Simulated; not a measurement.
# MoSe6AgP2, r2SCAN: a self-consistent calculation at fixed positions

Program: an electronic-structure code (development build), plane waves with its own PAW datasets. The cell is a known structure type with other elements put in, at an estimated volume. It was generated, and needn't be a real material.

## Input

Lengths are in Å, energies in eV and positions fractional. Keys for the starting density, mixing and convergence are left out.

```yaml
crystal:
  lattice:
    - [6.330145, 0.0, 0.0]
    - [3.165072, -5.501522, 0.0]
    - [2.017211, 0.0, -6.672917]
  atoms:
    - { symbol: Mo, position: [0.327, 0.346, 0.0] }
    - { symbol: Se, position: [0.3872, 0.6594, 0.7402] }
    - { symbol: Se, position: [0.9534, 0.6594, 0.2598] }
    - { symbol: Ag, position: [0.668, 0.664, 0.0] }
    - { symbol: Se, position: [0.7231, 0.0476, 0.7484] }
    - { symbol: Se, position: [0.2293, 0.0476, 0.2516] }
    - { symbol: P, position: [0.0511, 0.0, 0.8354] }
    - { symbol: P, position: [0.9489, 0.0, 0.1646] }
    - { symbol: Se, position: [0.5641, 0.3214, 0.2547] }
    - { symbol: Se, position: [0.1145, 0.3214, 0.7453] }
kpoints:
  mp_grid: { grid: [4, 3, 3], shift: [0.0, 0.5, 0.0] }
magnetization:
  spin_polarized: false
scf:
  occupations: { method: fermi_dirac, width: 0.0552 }
  lower_state_search: "off"
hamiltonian:
  pseudopotentials: { kind: paw }
  xc: r2scan
total_charge: -1
basis:
  ecutwfc: 500
```

## Result

- Free energy: -46950.5578 eV per cell, -4695.0558 eV per atom (its zero depends on the PAW datasets)
- Energy extrapolated to zero smearing: -46950.5027 eV per cell
- Valence electrons: 140
- k-points at the start of the run: 19
- Spin: not polarised

Electrons near each atom are the smooth valence density's integral over a sphere (radii in Å: Mo 1.40, Se 1.40, Ag 1.40, P 1.39). The spheres may overlap, only waves up to 11 Å⁻¹ are summed, and the values aren't ionic charges.

| Atom | Electrons |
|---|---|
| Mo 1 | 12.77 |
| Se 2 | 15.25 |
| Se 3 | 15.25 |
| Ag 4 | 17.98 |
| Se 5 | 15.22 |
| Se 6 | 15.22 |
| P 7 | 5.20 |
| P 8 | 5.20 |
| Se 9 | 15.19 |
| Se 10 | 15.19 |

Long-wave Fourier components of the smooth valence density, as its integral over the cell times exp(-iG·r), in electrons:

| h k l | d, Å | Re | Im |
|---|---|---|---|
| 0 0 1 | 6.673 | 30.6 | 0.00 |
| 0 1 0 | 5.502 | -8.44 | -5.12 |
| 1 1 0 | 5.308 | -6.94 | 4.53 |
| 1 0 0 | 5.308 | -6.93 | -4.53 |
| 1 1 1 | 4.787 | -8.03 | -0.12 |
| 1 0 1 | 4.787 | -8.03 | 0.12 |
| 0 1 1 | 4.245 | -9.79 | 4.13 |
| 0 1 -1 | 4.245 | -9.79 | 4.13 |
| 1 1 -1 | 3.720 | -10.6 | -8.76 |
| 1 0 -1 | 3.720 | -10.6 | 8.77 |
| 0 0 2 | 3.337 | -48.9 | 0.00 |
| 1 0 2 | 3.216 | -12.5 | 12.7 |
| 1 1 2 | 3.216 | -12.5 | -12.7 |
| 1 2 0 | 3.138 | 23.1 | -0.37 |

This state isn't known to be the ground state.
